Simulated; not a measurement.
# Ir4B3SiY2, PBE: a self-consistent calculation at fixed positions

Program: an electronic-structure code (development build), plane waves with its own PAW datasets. The cell is a crystal's, with a point defect. It was generated, and needn't be a real material.

## Input

Lengths are in Å, energies in eV and positions fractional. Keys for the starting density, mixing and convergence are left out.

```yaml
crystal:
  lattice:
    - [0.010439, 4.630928, 2.883715]
    - [0.008932, -4.62212, 2.869552]
    - [5.54781, -0.003522, -2.858391]
  atoms:
    - { symbol: Ir, position: [0.748223, 0.510079, 0.003116] }
    - { symbol: Ir, position: [0.000456, 0.750199, 0.506132] }
    - { symbol: Ir, position: [0.257879, 0.504045, 0.005946] }
    - { symbol: Ir, position: [0.989352, 0.253799, 0.484381] }
    - { symbol: B, position: [0.696721, 0.813053, 0.25292] }
    - { symbol: Si, position: [0.060264, 0.457422, 0.251489] }
    - { symbol: B, position: [0.304537, 0.197257, 0.752832] }
    - { symbol: B, position: [0.938524, 0.549438, 0.74848] }
    - { symbol: "Y", position: [0.376284, 0.130198, 0.259404] }
    - { symbol: "Y", position: [0.620086, 0.867173, 0.746116] }
kpoints:
  mp_grid: { grid: [4, 4, 3], shift: [0.5, 0.5, 0.0] }
magnetization:
  spin_polarized: false
scf:
  occupations: { method: fermi_dirac }
  lower_state_search: "off"
hamiltonian:
  pseudopotentials: { kind: paw }
  xc: pbe
basis:
  ecutwfc: 420
```

## Result

- Free energy: -56547.6289 eV per cell, -5654.7629 eV per atom (its zero depends on the PAW datasets)
- Energy extrapolated to zero smearing: -56547.5442 eV per cell
- Valence electrons: 103
- k-points at the start of the run: 24
- Spin: not polarised

Electrons near each atom are the smooth valence density's integral over a sphere (radii in Å: Ir 1.40, B 1.15, Si 1.40, Y 1.40). The spheres may overlap, only waves up to 11 Å⁻¹ are summed, and the values aren't ionic charges.

| Atom | Electrons |
|---|---|
| Ir 1 | 16.59 |
| Ir 2 | 16.61 |
| Ir 3 | 16.63 |
| Ir 4 | 16.67 |
| B 5 | 3.19 |
| Si 6 | 5.79 |
| B 7 | 3.05 |
| B 8 | 3.12 |
| Y 9 | 8.88 |
| Y 10 | 8.85 |

Long-wave Fourier components of the smooth valence density, as its integral over the cell times exp(-iG·r), in electrons:

| h k l | d, Å | Re | Im |
|---|---|---|---|
| 0 0 1 | 5.557 | -0.71 | -2.12 |
| 1 -1 0 | 4.627 | 0.10 | 0.12 |
| 1 0 0 | 4.487 | 17.5 | 0.67 |
| 0 1 0 | 4.477 | -19.3 | 1.23 |
| 1 0 -1 | 4.468 | -18.5 | 0.40 |
| 0 1 -1 | 4.459 | -16.3 | 0.43 |
| 1 -1 1 | 3.556 | -3.97 | 0.42 |
| 1 -1 -1 | 3.555 | 8.42 | 0.17 |
| 1 0 1 | 2.962 | -25.6 | -1.01 |
| 0 1 1 | 2.958 | -26.9 | 1.18 |
| 1 0 -2 | 2.945 | 24.7 | -0.39 |
| 0 1 -2 | 2.943 | -28.8 | -0.55 |
| 1 1 -1 | 2.877 | 0.46 | 0.22 |
| 0 0 2 | 2.779 | 22.3 | 0.47 |

This state isn't known to be the ground state.
